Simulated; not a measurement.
# Bi2Ag2K4, a composed functional: a self-consistent calculation at fixed positions

Program: an electronic-structure code (development build), plane waves with its own PAW datasets. The cell is strained, with displaced atoms. It was generated, and needn't be a real material.

## Input

Lengths are in Å, energies in eV and positions fractional. Keys for the starting density, mixing and convergence are left out.

```yaml
crystal:
  lattice:
    - [5.299347, 4.177483, -0.135294]
    - [5.429775, -4.341841, -0.060818]
    - [0.117556, 0.056258, -6.468879]
  atoms:
    - { symbol: Bi, position: [0.231504, 0.774401, 0.748105] }
    - { symbol: Bi, position: [0.760247, 0.205935, 0.263386] }
    - { symbol: Ag, position: [0.506696, 0.501726, 0.995201] }
    - { symbol: Ag, position: [0.49654, 0.501543, 0.485168] }
    - { symbol: K, position: [0.668584, 0.981254, 0.759924] }
    - { symbol: K, position: [0.321918, 0.02934, 0.262342] }
    - { symbol: K, position: [0.960218, 0.670932, 0.252217] }
    - { symbol: K, position: [0.023712, 0.31887, 0.772674] }
kpoints:
  mp_grid: { grid: [3, 3, 3], shift: [0.0, 0.0, 0.0] }
magnetization:
  spin_polarized: false
scf:
  occupations: { method: methfessel_paxton, width: 0.0311 }
  lower_state_search: "off"
hamiltonian:
  pseudopotentials: { kind: paw }
  xc: { exchange: { rpw86: 0.38, pbe: 0.62 }, correlation: pbesol }
basis:
  ecutwfc: 420
```

## Result

- Free energy: -46319.6360 eV per cell, -5789.9545 eV per atom (its zero depends on the PAW datasets)
- Energy extrapolated to zero smearing: -46319.6360 eV per cell
- Valence electrons: 104
- k-points at the start of the run: 14
- Spin: not polarised

Electrons near each atom are the smooth valence density's integral over a sphere (radii in Å: Bi 1.40, Ag 1.40, K 1.40). The spheres may overlap, only waves up to 11 Å⁻¹ are summed, and the values aren't ionic charges.

| Atom | Electrons |
|---|---|
| Bi 1 | 12.92 |
| Bi 2 | 12.94 |
| Ag 3 | 17.97 |
| Ag 4 | 18.00 |
| K 5 | 7.83 |
| K 6 | 7.83 |
| K 7 | 7.82 |
| K 8 | 7.82 |

Long-wave Fourier components of the smooth valence density, as the integral over the cell of the density times exp(-iG·r), in electrons:

| h k l | d, Å | Re | Im |
|---|---|---|---|
| 0 1 0 | 6.771 | -20.9 | -0.03 |
| 1 0 0 | 6.569 | -24.4 | 0.96 |
| 0 0 1 | 6.465 | -0.32 | -1.12 |
| 1 1 0 | 5.360 | 40.0 | 0.73 |
| 0 1 1 | 4.696 | -13.1 | 0.12 |
| 1 0 1 | 4.695 | 14.1 | 2.18 |
| 0 1 -1 | 4.656 | 11.4 | -0.12 |
| 1 0 -1 | 4.525 | -12.3 | -0.41 |
| 1 -1 0 | 4.258 | 2.50 | 0.42 |
| 1 1 1 | 4.203 | 1.03 | -1.07 |
| 1 1 -1 | 4.053 | -3.56 | -1.43 |
| 1 -1 1 | 3.586 | -15.6 | -1.48 |
| 1 -1 -1 | 3.526 | 16.7 | 2.49 |
| 0 2 0 | 3.385 | 15.3 | -3.71 |

This state isn't known to be the ground state.
